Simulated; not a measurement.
# Te2H2, r2SCAN with spin-orbit coupling: a self-consistent calculation at fixed positions

Program: an electronic-structure code (development build), plane waves with its own PAW datasets. The cell is a known structure type with other elements put in, then strained and with its atoms displaced. It was generated, and needn't be a real material.

## Input

Lengths are in Å, energies in eV and positions fractional. Keys for the starting density, mixing and convergence are left out.

```yaml
crystal:
  lattice:
    - [3.838881, 0.006341, 0.110378]
    - [-1.913949, 3.246552, -0.068328]
    - [0.181234, -0.024912, 6.236397]
  atoms:
    - { symbol: Te, position: [0.323859, 0.654904, 0.013469] }
    - { symbol: Te, position: [0.696547, 0.320908, 0.501673] }
    - { symbol: H, position: [0.362772, 0.680199, 0.379318] }
    - { symbol: H, position: [0.686402, 0.353378, 0.9057] }
kpoints:
  mp_grid: { grid: [5, 6, 3], shift: [0.5, 0.0, 0.5] }
magnetization:
  noncollinear: true
  spin_orbit: true
scf:
  occupations: { method: fermi_dirac }
hamiltonian:
  pseudopotentials: { kind: paw_fr }
  xc: r2scan
basis:
  ecutwfc: 500
```

## Result

- Free energy: -13995.5094 eV per cell, -3498.8773 eV per atom (its zero depends on the PAW datasets)
- Energy extrapolated to zero smearing: -13995.4637 eV per cell
- Valence electrons: 34
- k-points at the start of the run: 46
- Spin: spinor wavefunctions, with every site's spin moment under 0.01 μB

Electrons near each atom are the smooth valence density's integral over a sphere (radii in Å: Te 1.40, H 0.66). The spheres may overlap, only waves up to 11 Å⁻¹ are summed, and the values aren't ionic charges.

| Atom | Electrons |
|---|---|
| Te 1 | 13.91 |
| Te 2 | 13.90 |
| H 3 | 0.51 |
| H 4 | 0.50 |

Long-wave Fourier components of the smooth valence density, as its integral over the cell times exp(-iG·r), in electrons:

| h k l | d, Å | Re | Im |
|---|---|---|---|
| 0 0 1 | 6.229 | 0.04 | -1.13 |
| 1 0 0 | 3.308 | -8.55 | 0.62 |
| 1 -1 0 | 3.297 | -12.7 | 1.73 |
| 0 1 0 | 3.250 | -10.6 | -0.70 |
| 0 0 2 | 3.114 | 19.4 | -0.60 |
| 1 -1 1 | 2.981 | 3.43 | 14.1 |
| 1 0 1 | 2.978 | -2.41 | -15.7 |
| 0 1 -1 | 2.891 | -2.64 | 14.4 |
| 0 1 1 | 2.871 | 0.06 | 15.1 |
| 1 0 -1 | 2.868 | 0.42 | -16.1 |
| 1 -1 -1 | 2.851 | 0.56 | 12.9 |
| 1 -1 2 | 2.327 | -7.77 | 1.31 |
| 1 0 2 | 2.321 | -6.64 | 0.73 |
| 0 1 -2 | 2.258 | -7.74 | -1.02 |

This state isn't known to be the ground state.
